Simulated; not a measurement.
# PdNiO2, PBE +U: a self-consistent calculation at fixed positions

Program: an electronic-structure code (development build), plane waves with its own PAW datasets. The cell is a known structure type with other elements put in, then strained and with its atoms displaced. It was generated, and needn't be a real material.

## Input

Lengths are in Å, energies in eV and positions fractional. Keys for the starting density, mixing and convergence are left out.

```yaml
crystal:
  lattice:
    - [1.468598, 2.410724, -0.021151]
    - [-1.472015, 2.412698, 0.07]
    - [-0.189814, -1.548725, 5.885052]
  atoms:
    - { symbol: Pd, position: [0.991596, 0.129665, 0.028484], spin: 1.0 }
    - { symbol: Ni, position: [0.488951, 0.559592, 0.515447], spin: -2.0 }
    - { symbol: O, position: [0.092804, 0.100197, 0.330476] }
    - { symbol: O, position: [0.902883, 0.836781, 0.649342] }
kpoints:
  mp_grid: { grid: [7, 7, 3], shift: [0.5, 0.0, 0.5] }
magnetization:
  spin_polarized: true
scf:
  occupations: { method: fermi_dirac, width: 0.1486 }
hamiltonian:
  pseudopotentials: { kind: paw }
  xc: pbe
  hubbard:
    projectors: all-electron-ortho-atomic
    sites: [{ species: Ni, l: d, u_eff: 5.11 }]
basis:
  ecutwfc: 420
```

## Result

- Free energy: -13941.2498 eV per cell, -3485.3125 eV per atom (its zero depends on the PAW datasets)
- Energy extrapolated to zero smearing: -13941.1826 eV per cell
- Valence electrons: 48
- k-points at the start of the run: 74
- Spin: collinear
- Total spin moment of the cell: about -1.0 μB

Electrons near each atom are the smooth valence density's integral over a sphere (radii in Å: Pd 1.40, Ni 1.38, O 0.95). The spheres may overlap, only waves up to 11 Å⁻¹ are summed, and the values aren't ionic charges. The spin moments are the program's own, from other spheres that don't overlap.

| Atom | Electrons | Spin moment, μB |
|---|---|---|
| Pd 1 | 17.53 | 0.06 |
| Ni 2 | 19.24 | -1.11 |
| O 3 | 5.80 | 0.11 |
| O 4 | 5.83 | 0.02 |

Eigenvalues of the Hubbard occupation matrices (spin up; spin down):

- Ni 2 3d: 0.26 0.30 0.98 0.99 0.99; 0.84 0.91 0.99 0.99 0.99

Long-wave Fourier components of the smooth valence density, as its integral over the cell times exp(-iG·r), in electrons:

| h k l | d, Å | Re | Im |
|---|---|---|---|
| 0 0 1 | 5.892 | -6.74 | -1.59 |
| 0 0 2 | 2.946 | 20.2 | -7.08 |
| 0 1 0 | 2.506 | 0.44 | -1.57 |
| 1 0 0 | 2.468 | 3.77 | -0.23 |
| 1 0 -1 | 2.440 | 21.3 | 4.13 |
| 1 1 -1 | 2.383 | 1.61 | -1.83 |
| 0 1 -1 | 2.373 | 20.7 | -8.46 |
| 1 1 0 | 2.338 | 18.7 | -9.47 |
| 0 1 1 | 2.244 | 8.23 | -14.2 |
| 1 0 1 | 2.141 | 13.1 | -1.81 |
| 1 1 -2 | 2.099 | 12.0 | -4.85 |
| 1 0 -2 | 2.089 | -8.64 | 0.98 |
| 1 1 1 | 2.011 | -10.6 | -3.44 |
| 0 1 -2 | 1.986 | -9.22 | -1.79 |

This state isn't known to be the ground state.
